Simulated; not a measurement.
# GaZr, PBE0: a self-consistent calculation at fixed positions

Program: an electronic-structure code (development build), plane waves with its own PAW datasets. The cell is a known structure type with other elements put in, at an estimated volume. It was generated, and needn't be a real material.

## Input

Lengths are in Å, energies in eV and positions fractional. Keys for the starting density, mixing and convergence are left out.

```yaml
crystal:
  lattice:
    - [3.016749, 0.0, 0.0]
    - [0.0, 3.016749, 0.0]
    - [0.0, 0.0, 3.90152]
  atoms:
    - { symbol: Ga, position: [0.5, 0.5, 0.5] }
    - { symbol: Zr, position: [0.0, 0.0, 0.0] }
kpoints:
  mp_grid: { grid: [4, 4, 3], shift: [0, 0, 0] }
magnetization:
  spin_polarized: false
scf:
  occupations: { method: fermi_dirac }
hamiltonian:
  pseudopotentials: { kind: paw }
  xc: pbe0
basis:
  ecutwfc: 420
```

## Result

The hybrid ran on the mesh above. Its free energy and density were then corrected to a 6×6×5 mesh, by adding the change that a PBE run showed between the two meshes.

- Free energy: -7970.3835 eV per cell, -3985.1917 eV per atom (its zero depends on the PAW datasets)
- Valence electrons: 25
- k-points at the start of the run: 12
- Spin: not polarised

Electrons near each atom are the smooth valence density's integral over a sphere (radii in Å: Ga 1.40, Zr 1.40). The spheres may overlap, only waves up to 11 Å⁻¹ are summed, and the values aren't ionic charges.

| Atom | Electrons |
|---|---|
| Ga 1 | 12.28 |
| Zr 2 | 10.07 |

Long-wave Fourier components of the smooth valence density, as the integral over the cell of the density times exp(-iG·r), in electrons:

| h k l | d, Å | Re | Im |
|---|---|---|---|
| 0 0 1 | 3.901 | -2.58 | 0.00 |
| 0 1 0 | 3.017 | -3.25 | 0.00 |
| 1 0 0 | 3.017 | -3.25 | 0.00 |
| 0 1 1 | 2.386 | 12.2 | 0.00 |
| 0 1 -1 | 2.386 | 12.2 | 0.00 |
| 1 0 1 | 2.386 | 12.2 | 0.00 |
| 1 0 -1 | 2.386 | 12.2 | 0.00 |
| 1 1 0 | 2.133 | 10.7 | 0.00 |
| 1 -1 0 | 2.133 | 10.7 | 0.00 |
| 0 0 2 | 1.951 | 9.84 | 0.00 |
| 1 1 1 | 1.872 | -3.84 | 0.00 |
| 1 1 -1 | 1.872 | -3.84 | 0.00 |
| 1 -1 1 | 1.872 | -3.84 | 0.00 |
| 1 -1 -1 | 1.872 | -3.84 | 0.00 |

This state isn't known to be the ground state.
